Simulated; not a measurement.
# ZnCl2, r2SCAN: a self-consistent calculation at fixed positions

Program: an electronic-structure code (development build), plane waves with its own PAW datasets. The cell is a known structure type with other elements put in, at an estimated volume. It was generated, and needn't be a real material.

## Input

Lengths are in Å, energies in eV and positions fractional. Keys for the starting density, mixing and convergence are left out.

```yaml
crystal:
  lattice:
    - [3.572621, 0.0, 0.0]
    - [-1.78631, 3.093981, 0.0]
    - [0.0, 0.0, 5.902045]
  atoms:
    - { symbol: Zn, position: [0.0, 0.0, 0.0] }
    - { symbol: Cl, position: [0.3333, 0.6667, 0.75763] }
    - { symbol: Cl, position: [0.6667, 0.3333, 0.24237] }
kpoints:
  mp_grid: { grid: [6, 6, 3], shift: [0.0, 0.0, 0.0] }
magnetization:
  spin_polarized: false
scf:
  occupations: { method: fermi_dirac }
  lower_state_search: "off"
hamiltonian:
  pseudopotentials: { kind: paw }
  xc: r2scan
basis:
  ecutwfc: 500
```

## Result

- Free energy: -5496.6864 eV per cell, -1832.2288 eV per atom (its zero depends on the PAW datasets)
- Energy extrapolated to zero smearing: -5496.6864 eV per cell
- Valence electrons: 26
- k-points at the start of the run: 34
- Spin: not polarised

Electrons near each atom are the smooth valence density's integral over a sphere (radii in Å: Zn 1.40, Cl 1.28). The spheres may overlap, only waves up to 11 Å⁻¹ are summed, and the values aren't ionic charges.

| Atom | Electrons |
|---|---|
| Zn 1 | 11.02 |
| Cl 2 | 6.24 |
| Cl 3 | 6.24 |

Long-wave Fourier components of the smooth valence density, as the integral over the cell of the density times exp(-iG·r), in electrons:

| h k l | d, Å | Re | Im |
|---|---|---|---|
| 0 0 1 | 5.902 | 11.1 | 0.00 |
| 0 1 0 | 3.094 | 4.84 | 0.00 |
| 1 0 0 | 3.094 | 4.84 | 0.00 |
| 1 -1 0 | 3.094 | 4.84 | 0.00 |
| 0 0 2 | 2.951 | 1.55 | 0.00 |
| 0 1 1 | 2.740 | 2.53 | 0.00 |
| 0 1 -1 | 2.740 | 13.1 | 0.00 |
| 1 0 1 | 2.740 | 13.1 | 0.00 |
| 1 0 -1 | 2.740 | 2.53 | 0.00 |
| 1 -1 1 | 2.740 | 2.54 | 0.00 |
| 1 -1 -1 | 2.740 | 13.1 | 0.00 |
| 0 1 2 | 2.135 | 8.12 | 0.00 |
| 0 1 -2 | 2.135 | 8.88 | 0.00 |
| 1 0 2 | 2.135 | 8.88 | 0.00 |

This state isn't known to be the ground state.
